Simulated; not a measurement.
# Rb2NaFeF6, a composed functional: a self-consistent calculation at fixed positions

Program: an electronic-structure code (development build), plane waves with its own PAW datasets. The cell is a known structure type with other elements put in, at an estimated volume. It was generated, and needn't be a real material.

## Input

Lengths are in Å, energies in eV and positions fractional. Keys for the starting density, mixing and convergence are left out.

```yaml
crystal:
  lattice:
    - [0.0, 4.2587379, 4.2587379]
    - [4.2587379, 0.0, 4.2587379]
    - [4.2587379, 4.2587379, 0.0]
  atoms:
    - { symbol: Rb, position: [0.25, 0.25, 0.25] }
    - { symbol: Rb, position: [0.75, 0.75, 0.75] }
    - { symbol: Na, position: [0.5, 0.5, 0.5] }
    - { symbol: Fe, position: [0.0, 0.0, 0.0] }
    - { symbol: F, position: [0.77, 0.23, 0.23] }
    - { symbol: F, position: [0.23, 0.77, 0.23] }
    - { symbol: F, position: [0.23, 0.77, 0.77] }
    - { symbol: F, position: [0.77, 0.23, 0.77] }
    - { symbol: F, position: [0.23, 0.23, 0.77] }
    - { symbol: F, position: [0.77, 0.77, 0.23] }
kpoints:
  mp_grid: { grid: [4, 4, 4], shift: [0.0, 0.0, 0.0] }
magnetization:
  spin_polarized: false
scf:
  occupations: { method: fermi_dirac, width: 0.0176 }
  lower_state_search: "off"
hamiltonian:
  pseudopotentials: { kind: paw }
  xc: { exchange: rpbe, correlation: lda }
basis:
  ecutwfc: 420
```

## Result

- Free energy: -17573.9808 eV per cell, -1757.3981 eV per atom (its zero depends on the PAW datasets)
- Energy extrapolated to zero smearing: -17573.9617 eV per cell
- Valence electrons: 85
- k-points at the start of the run: 8
- Spin: not polarised

Electrons near each atom are the smooth valence density's integral over a sphere (radii in Å: Rb 1.40, Na 1.40, Fe 1.40, F 0.96). The spheres may overlap, only waves up to 11 Å⁻¹ are summed, and the values aren't ionic charges.

| Atom | Electrons |
|---|---|
| Rb 1 | 7.48 |
| Rb 2 | 7.48 |
| Na 3 | 8.37 |
| Fe 4 | 16.06 |
| F 5 | 6.72 |
| F 6 | 6.72 |
| F 7 | 6.72 |
| F 8 | 6.72 |
| F 9 | 6.72 |
| F 10 | 6.72 |

Long-wave Fourier components of the smooth valence density, as its integral over the cell times exp(-iG·r), in electrons:

| h k l | d, Å | Re | Im |
|---|---|---|---|
| 0 0 1 | 4.918 | 10.8 | 0.00 |
| 0 1 0 | 4.918 | 10.8 | 0.00 |
| 1 0 0 | 4.918 | 10.8 | 0.00 |
| 1 1 1 | 4.918 | 10.8 | 0.00 |
| 0 1 1 | 4.259 | 21.7 | 0.00 |
| 1 0 1 | 4.259 | 21.7 | 0.00 |
| 1 1 0 | 4.259 | 21.7 | 0.00 |
| 0 1 -1 | 3.011 | 15.9 | 0.00 |
| 1 0 -1 | 3.011 | 15.9 | 0.00 |
| 1 1 2 | 3.011 | 15.9 | 0.00 |
| 1 2 1 | 3.011 | 15.9 | 0.00 |
| 1 -1 0 | 3.011 | 15.9 | 0.00 |
| 2 1 1 | 3.011 | 15.9 | 0.00 |
| 0 1 2 | 2.568 | 2.84 | 0.00 |

This state isn't known to be the ground state.
